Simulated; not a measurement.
# Hg2F4O8, a composed functional: a self-consistent calculation at fixed positions

Program: an electronic-structure code (development build), plane waves with its own PAW datasets. The cell is a known structure type with other elements put in, at an estimated volume, with no exact symmetry. It was generated, and needn't be a real material.

## Input

Lengths are in Å, energies in eV and positions fractional. Keys for the starting density, mixing and convergence are left out.

```yaml
crystal:
  lattice:
    - [-0.09988514, 4.36207222, 4.32343047]
    - [4.23741297, 0.03520093, 4.1883434]
    - [4.32132423, 4.31089741, -0.04870933]
  atoms:
    - { symbol: Hg, position: [0.376918, 0.365007, 0.393104] }
    - { symbol: Hg, position: [0.642984, 0.59662, 0.633683] }
    - { symbol: F, position: [0.976506, 0.032927, 0.965941] }
    - { symbol: F, position: [0.519965, 0.965875, 0.994519] }
    - { symbol: F, position: [0.012572, 0.033134, 0.477325] }
    - { symbol: F, position: [0.998763, 0.498471, 0.996614] }
    - { symbol: O, position: [0.233253, 0.209023, 0.245324] }
    - { symbol: O, position: [0.191165, 0.767961, 0.777213] }
    - { symbol: O, position: [0.251051, 0.237516, 0.790466] }
    - { symbol: O, position: [0.760696, 0.17079, 0.787545] }
    - { symbol: O, position: [0.818967, 0.241937, 0.244377] }
    - { symbol: O, position: [0.766021, 0.759764, 0.798438] }
    - { symbol: O, position: [0.220146, 0.841512, 0.224501] }
    - { symbol: O, position: [0.759621, 0.7527, 0.195968] }
kpoints:
  mp_grid: { grid: [4, 4, 4], shift: [0.0, 0.0, 0.5] }
magnetization:
  spin_polarized: false
scf:
  occupations: { method: gaussian, width: 0.0168 }
  lower_state_search: "off"
hamiltonian:
  pseudopotentials: { kind: paw }
  xc: { exchange: { b88: 0.7, rpbe: 0.3 }, correlation: vwn5 }
basis:
  ecutwfc: 420
```

## Result

- Free energy: -35722.4211 eV per cell, -2551.6015 eV per atom (its zero depends on the PAW datasets)
- Energy extrapolated to zero smearing: -35722.4200 eV per cell
- Valence electrons: 116
- k-points at the start of the run: 32
- Spin: not polarised

Electrons near each atom are the smooth valence density's integral over a sphere (radii in Å: Hg 1.40, F 0.96, O 0.95). The spheres may overlap, only waves up to 11 Å⁻¹ are summed, and the values aren't ionic charges.

| Atom | Electrons |
|---|---|
| Hg 1 | 18.63 |
| Hg 2 | 18.58 |
| F 3 | 6.44 |
| F 4 | 6.45 |
| F 5 | 6.46 |
| F 6 | 6.43 |
| O 7 | 5.31 |
| O 8 | 5.27 |
| O 9 | 5.38 |
| O 10 | 5.36 |
| O 11 | 5.29 |
| O 12 | 5.31 |
| O 13 | 5.26 |
| O 14 | 5.30 |

Long-wave Fourier components of the smooth valence density, as its integral over the cell times exp(-iG·r), in electrons:

| h k l | d, Å | Re | Im |
|---|---|---|---|
| 1 0 0 | 5.086 | -2.62 | 2.51 |
| 0 0 1 | 5.006 | -3.29 | 2.52 |
| 1 1 1 | 4.931 | -1.40 | 0.67 |
| 0 1 0 | 4.877 | -3.63 | -4.23 |
| 0 1 1 | 4.326 | 2.45 | 3.18 |
| 1 0 1 | 4.318 | -0.66 | 2.78 |
| 1 1 0 | 4.277 | -0.93 | -4.07 |
| 1 0 -1 | 3.108 | 27.1 | 4.50 |
| 2 1 1 | 3.070 | -28.0 | 2.93 |
| 1 -1 0 | 3.061 | 27.5 | -2.36 |
| 1 1 2 | 3.052 | -27.7 | 4.99 |
| 0 1 -1 | 3.009 | 26.6 | 8.10 |
| 1 2 1 | 2.979 | -27.3 | -1.44 |
| 1 -1 -1 | 2.644 | -24.1 | 4.27 |

This state isn't known to be the ground state.
